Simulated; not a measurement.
# KZn11S12, r2SCAN: a self-consistent calculation at fixed positions

Program: an electronic-structure code (development build), plane waves with its own PAW datasets. The cell is a crystal's, with a point defect. It was generated, and needn't be a real material.

## Input

Lengths are in Å, energies in eV and positions fractional. Keys for the starting density, mixing and convergence are left out.

```yaml
crystal:
  lattice:
    - [0.0, 5.44189177, 5.44189177]
    - [5.44189177, 0.0, 5.44189177]
    - [8.16283766, 8.16283766, 0.0]
  atoms:
    - { symbol: K, position: [0.0, 0.0, 0.0] }
    - { symbol: Zn, position: [0.0, 0.0, 0.333333333] }
    - { symbol: Zn, position: [0.0, 0.0, 0.666666667] }
    - { symbol: Zn, position: [0.0, 0.5, 0.0] }
    - { symbol: Zn, position: [0.0, 0.5, 0.333333333] }
    - { symbol: Zn, position: [0.0, 0.5, 0.666666667] }
    - { symbol: Zn, position: [0.5, 0.0, 0.0] }
    - { symbol: Zn, position: [0.5, 0.0, 0.333333333] }
    - { symbol: Zn, position: [0.5, 0.0, 0.666666667] }
    - { symbol: Zn, position: [0.5, 0.5, 0.0] }
    - { symbol: Zn, position: [0.5, 0.5, 0.333333333] }
    - { symbol: Zn, position: [0.5, 0.5, 0.666666667] }
    - { symbol: S, position: [0.125, 0.125, 0.083333333] }
    - { symbol: S, position: [0.125, 0.125, 0.416666667] }
    - { symbol: S, position: [0.125, 0.125, 0.75] }
    - { symbol: S, position: [0.125, 0.625, 0.083333333] }
    - { symbol: S, position: [0.125, 0.625, 0.416666667] }
    - { symbol: S, position: [0.125, 0.625, 0.75] }
    - { symbol: S, position: [0.625, 0.125, 0.083333333] }
    - { symbol: S, position: [0.625, 0.125, 0.416666667] }
    - { symbol: S, position: [0.625, 0.125, 0.75] }
    - { symbol: S, position: [0.625, 0.625, 0.083333333] }
    - { symbol: S, position: [0.625, 0.625, 0.416666667] }
    - { symbol: S, position: [0.625, 0.625, 0.75] }
kpoints:
  mp_grid: { grid: [3, 3, 2], shift: [0.5, 0.5, 0.0] }
magnetization:
  spin_polarized: true
  initial_magnetization: 1.0
scf:
  occupations: { method: fermi_dirac, width: 0.0618 }
hamiltonian:
  pseudopotentials: { kind: paw }
  xc: r2scan
basis:
  ecutwfc: 500
```

## Result

- Free energy: -49012.4906 eV per cell, -2042.1871 eV per atom (its zero depends on the PAW datasets)
- Energy extrapolated to zero smearing: -49012.4476 eV per cell
- Valence electrons: 213
- k-points at the start of the run: 8
- Spin: collinear

Electrons near each atom are the smooth valence density's integral over a sphere (radii in Å: K 1.40, Zn 1.40, S 1.32). The spheres may overlap, only waves up to 11 Å⁻¹ are summed, and the values aren't ionic charges. The spin moments are the program's own, from other spheres that don't overlap.

| Atom | Electrons | Spin moment, μB |
|---|---|---|
| K 1 | 8.52 | -0.06 |
| Zn 2 | 11.36 | -0.01 |
| Zn 3 | 11.36 | 0.00 |
| Zn 4 | 11.37 | -0.01 |
| Zn 5 | 11.37 | 0.00 |
| Zn 6 | 11.37 | 0.00 |
| Zn 7 | 11.37 | -0.01 |
| Zn 8 | 11.37 | 0.00 |
| Zn 9 | 11.37 | 0.00 |
| Zn 10 | 11.37 | -0.01 |
| Zn 11 | 11.36 | 0.00 |
| Zn 12 | 11.36 | 0.00 |
| S 13 | 5.46 | -0.16 |
| S 14 | 5.44 | -0.04 |
| S 15 | 5.49 | -0.07 |
| S 16 | 5.46 | -0.14 |
| S 17 | 5.45 | -0.01 |
| S 18 | 5.45 | 0.00 |
| S 19 | 5.46 | -0.14 |
| S 20 | 5.45 | -0.01 |
| S 21 | 5.45 | 0.00 |
| S 22 | 5.45 | -0.01 |
| S 23 | 5.45 | -0.01 |
| S 24 | 5.45 | 0.00 |

Long-wave Fourier components of the smooth valence density, as its integral over the cell times exp(-iG·r), in electrons:

| h k l | d, Å | Re | Im |
|---|---|---|---|
| 0 0 1 | 9.426 | -3.07 | 0.01 |
| 1 1 1 | 6.665 | -3.11 | 0.04 |
| 0 1 1 | 6.284 | -3.16 | 0.01 |
| 1 0 1 | 6.284 | -3.16 | 0.01 |
| 0 1 0 | 6.284 | -3.13 | -0.08 |
| 1 0 0 | 6.284 | -3.13 | -0.08 |
| 1 1 2 | 5.442 | -3.18 | 0.10 |
| 1 1 0 | 5.442 | -3.24 | -0.02 |
| 0 0 2 | 4.713 | -3.26 | -0.11 |
| 1 0 2 | 4.572 | -3.31 | 0.01 |
| 0 1 2 | 4.572 | -3.31 | 0.01 |
| 0 1 -1 | 4.572 | -3.22 | -0.05 |
| 1 0 -1 | 4.572 | -3.22 | -0.05 |
| 1 1 3 | 3.848 | -3.21 | 0.00 |

This state isn't known to be the ground state.
